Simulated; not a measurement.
# N2CH4, a composed functional: a self-consistent calculation at fixed positions

Program: an electronic-structure code (development build), plane waves with its own PAW datasets. The system is an isolated atom, molecule or cluster in a periodic box.

## Input

Lengths are in Å, energies in eV and positions fractional. Keys for the starting density, mixing and convergence are left out.

```yaml
crystal:
  lattice:
    - [11.536853, 0.0, 0.0]
    - [0.0, 10.893624, 0.0]
    - [0.0, 0.0, 10.469114]
  atoms:
    - { symbol: "N", position: [0.575864247, 0.472919018, 0.412825642], spin: 1.0 }
    - { symbol: C, position: [0.515994399, 0.516663706, 0.531704476] }
    - { symbol: "N", position: [0.417344611, 0.596646474, 0.494769041], spin: 1.0 }
    - { symbol: H, position: [0.631667851, 0.403353526, 0.443742288] }
    - { symbol: H, position: [0.48142373, 0.444175275, 0.587174358] }
    - { symbol: H, position: [0.57647583, 0.566879396, 0.587124062] }
    - { symbol: H, position: [0.368332149, 0.54341828, 0.438665179] }
kpoints:
  mp_grid: { grid: [1, 1, 1], shift: [0, 0, 0] }
magnetization:
  spin_polarized: true
scf:
  occupations: { method: fermi_dirac, width: 0.0175 }
hamiltonian:
  pseudopotentials: { kind: paw }
  xc: { preset: r2scan0, exx: 0.267 }
basis:
  ecutwfc: 500
```

## Result

- Free energy: -1081.2867 eV per cell, -154.4695 eV per atom (its zero depends on the PAW datasets)
- Valence electrons: 18
- k-points at the start of the run: 1
- Spin: collinear
- Total spin moment of the cell: about 2.0 μB

Electrons near each atom are the smooth valence density's integral over a sphere (radii in Å: N 1.02, C 1.06, H 0.66). The spheres may overlap, only waves up to 11 Å⁻¹ are summed, and the values aren't ionic charges. The spin moments are the program's own, from other spheres that don't overlap.

| Atom | Electrons | Spin moment, μB |
|---|---|---|
| N 1 | 4.95 | 0.28 |
| C 2 | 4.78 | -0.02 |
| N 3 | 5.02 | 0.24 |
| H 4 | 0.93 | -0.01 |
| H 5 | 0.92 | 0.03 |
| H 6 | 0.92 | 0.02 |
| H 7 | 1.01 | -0.01 |

Long-wave Fourier components of the smooth valence density, as its integral over the cell times exp(-iG·r), in electrons:

| h k l | d, Å | Re | Im |
|---|---|---|---|
| 1 0 0 | 11.537 | -15.5 | 0.48 |
| 0 1 0 | 10.894 | -16.0 | 2.33 |
| 0 0 1 | 10.469 | -16.1 | -1.72 |
| 1 1 0 | 7.921 | 15.9 | -2.79 |
| 1 -1 0 | 7.921 | 11.8 | 1.18 |
| 1 0 1 | 7.753 | 14.8 | 1.19 |
| 1 0 -1 | 7.753 | 13.0 | -1.30 |
| 0 1 1 | 7.548 | 13.7 | -0.74 |
| 0 1 -1 | 7.548 | 14.7 | -3.97 |
| 1 1 1 | 6.316 | -14.7 | 0.74 |
| 1 1 -1 | 6.316 | -13.9 | 4.07 |
| 1 -1 1 | 6.316 | -11.7 | -2.30 |
| 1 -1 -1 | 6.316 | -9.11 | -0.92 |
| 2 0 0 | 5.768 | 9.54 | -0.93 |

This state isn't known to be the ground state.
